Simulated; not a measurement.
# BiGe2Pd2, PBE: a self-consistent calculation at fixed positions

Program: an electronic-structure code (development build), plane waves with its own PAW datasets. The cell is a known structure type with other elements put in, then strained and with its atoms displaced. It was generated, and needn't be a real material.

## Input

Lengths are in Å, energies in eV and positions fractional. Keys for the starting density, mixing and convergence are left out.

```yaml
crystal:
  lattice:
    - [0.024308, 4.257981, -0.014997]
    - [4.348938, 0.024308, -0.006512]
    - [2.194224, 2.158649, -5.065183]
  atoms:
    - { symbol: Bi, position: [0.987217, 0.992682, 0.010858] }
    - { symbol: Ge, position: [0.323207, 0.361643, 0.243392] }
    - { symbol: Ge, position: [0.610447, 0.671901, 0.742715] }
    - { symbol: Pd, position: [0.753441, 0.192462, 0.525684] }
    - { symbol: Pd, position: [0.292535, 0.731114, 0.462953] }
kpoints:
  mp_grid: { grid: [5, 5, 4], shift: [0.0, 0.0, 0.0] }
magnetization:
  spin_polarized: false
scf:
  occupations: { method: fermi_dirac }
  lower_state_search: "off"
hamiltonian:
  pseudopotentials: { kind: paw }
  xc: pbe
basis:
  ecutwfc: 420
```

## Result

- Free energy: -34932.1088 eV per cell, -6986.4218 eV per atom (its zero depends on the PAW datasets)
- Energy extrapolated to zero smearing: -34932.0734 eV per cell
- Valence electrons: 79
- k-points at the start of the run: 51
- Spin: not polarised

Electrons near each atom are the smooth valence density's integral over a sphere (radii in Å: Bi 1.40, Ge 1.40, Pd 1.40). The spheres may overlap, only waves up to 11 Å⁻¹ are summed, and the values aren't ionic charges.

| Atom | Electrons |
|---|---|
| Bi 1 | 12.72 |
| Ge 2 | 13.26 |
| Ge 3 | 13.46 |
| Pd 4 | 17.65 |
| Pd 5 | 17.46 |

Long-wave Fourier components of the smooth valence density, as its integral over the cell times exp(-iG·r), in electrons:

| h k l | d, Å | Re | Im |
|---|---|---|---|
| 0 0 1 | 5.054 | -18.4 | -1.86 |
| 0 1 1 | 3.999 | -6.17 | 1.47 |
| 0 1 0 | 3.990 | 1.00 | 2.58 |
| 1 0 1 | 3.934 | -8.80 | -3.94 |
| 1 0 0 | 3.914 | -6.79 | -1.53 |
| 1 1 1 | 3.060 | 2.95 | 0.07 |
| 1 -1 0 | 3.025 | 4.56 | 15.1 |
| 0 1 2 | 2.667 | 11.6 | -2.56 |
| 0 1 -1 | 2.660 | 14.9 | -2.80 |
| 1 0 2 | 2.651 | 23.0 | 2.45 |
| 1 0 -1 | 2.633 | 26.9 | 2.11 |
| 1 1 2 | 2.626 | 32.1 | 4.35 |
| 1 1 0 | 2.609 | 21.1 | 2.20 |
| 1 -1 1 | 2.599 | 24.2 | -7.65 |

This state isn't known to be the ground state.
